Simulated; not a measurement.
# K2CBr6, r2SCAN: a self-consistent calculation at fixed positions

Program: an electronic-structure code (development build), plane waves with its own PAW datasets. The cell is a known structure type with other elements put in, at an estimated volume. It was generated, and needn't be a real material.

## Input

Lengths are in Å, energies in eV and positions fractional. Keys for the starting density, mixing and convergence are left out.

```yaml
crystal:
  lattice:
    - [0.0, 5.140346, 5.140346]
    - [5.140346, 0.0, 5.140346]
    - [5.140346, 5.140346, 0.0]
  atoms:
    - { symbol: K, position: [0.25, 0.25, 0.25] }
    - { symbol: K, position: [0.75, 0.75, 0.75] }
    - { symbol: C, position: [0.0, 0.0, 0.0] }
    - { symbol: Br, position: [0.756, 0.244, 0.244] }
    - { symbol: Br, position: [0.244, 0.756, 0.244] }
    - { symbol: Br, position: [0.244, 0.756, 0.756] }
    - { symbol: Br, position: [0.756, 0.244, 0.756] }
    - { symbol: Br, position: [0.244, 0.244, 0.756] }
    - { symbol: Br, position: [0.756, 0.756, 0.244] }
kpoints:
  mp_grid: { grid: [3, 3, 3], shift: [0.0, 0.0, 0.0] }
magnetization:
  spin_polarized: false
scf:
  occupations: { method: fermi_dirac }
  lower_state_search: "off"
hamiltonian:
  pseudopotentials: { kind: paw }
  xc: r2scan
basis:
  ecutwfc: 500
```

## Result

- Free energy: -20096.2470 eV per cell, -2232.9163 eV per atom (its zero depends on the PAW datasets)
- Energy extrapolated to zero smearing: -20096.0941 eV per cell
- Valence electrons: 64
- k-points at the start of the run: 4
- Spin: not polarised

Electrons near each atom are the smooth valence density's integral over a sphere (radii in Å: K 1.40, C 1.06, Br 1.40). The spheres may overlap, only waves up to 11 Å⁻¹ are summed, and the values aren't ionic charges.

| Atom | Electrons |
|---|---|
| K 1 | 7.79 |
| K 2 | 7.79 |
| C 3 | 2.95 |
| Br 4 | 5.94 |
| Br 5 | 5.94 |
| Br 6 | 5.94 |
| Br 7 | 5.94 |
| Br 8 | 5.94 |
| Br 9 | 5.94 |

Long-wave Fourier components of the smooth valence density, as its integral over the cell times exp(-iG·r), in electrons:

| h k l | d, Å | Re | Im |
|---|---|---|---|
| 0 1 0 | 5.936 | 4.59 | 0.00 |
| 1 0 0 | 5.936 | 4.59 | 0.00 |
| 1 1 1 | 5.936 | 4.59 | 0.00 |
| 0 0 1 | 5.936 | 4.59 | 0.00 |
| 0 1 1 | 5.140 | -0.50 | 0.00 |
| 1 0 1 | 5.140 | -0.50 | 0.00 |
| 1 1 0 | 5.140 | -0.50 | 0.00 |
| 0 1 -1 | 3.635 | 6.43 | 0.00 |
| 1 0 -1 | 3.635 | 6.43 | 0.00 |
| 1 1 2 | 3.635 | 6.43 | 0.00 |
| 1 2 1 | 3.635 | 6.43 | 0.00 |
| 1 -1 0 | 3.635 | 6.43 | 0.00 |
| 2 1 1 | 3.635 | 6.43 | 0.00 |
| 0 2 1 | 3.100 | 1.92 | 0.00 |

This state isn't known to be the ground state.
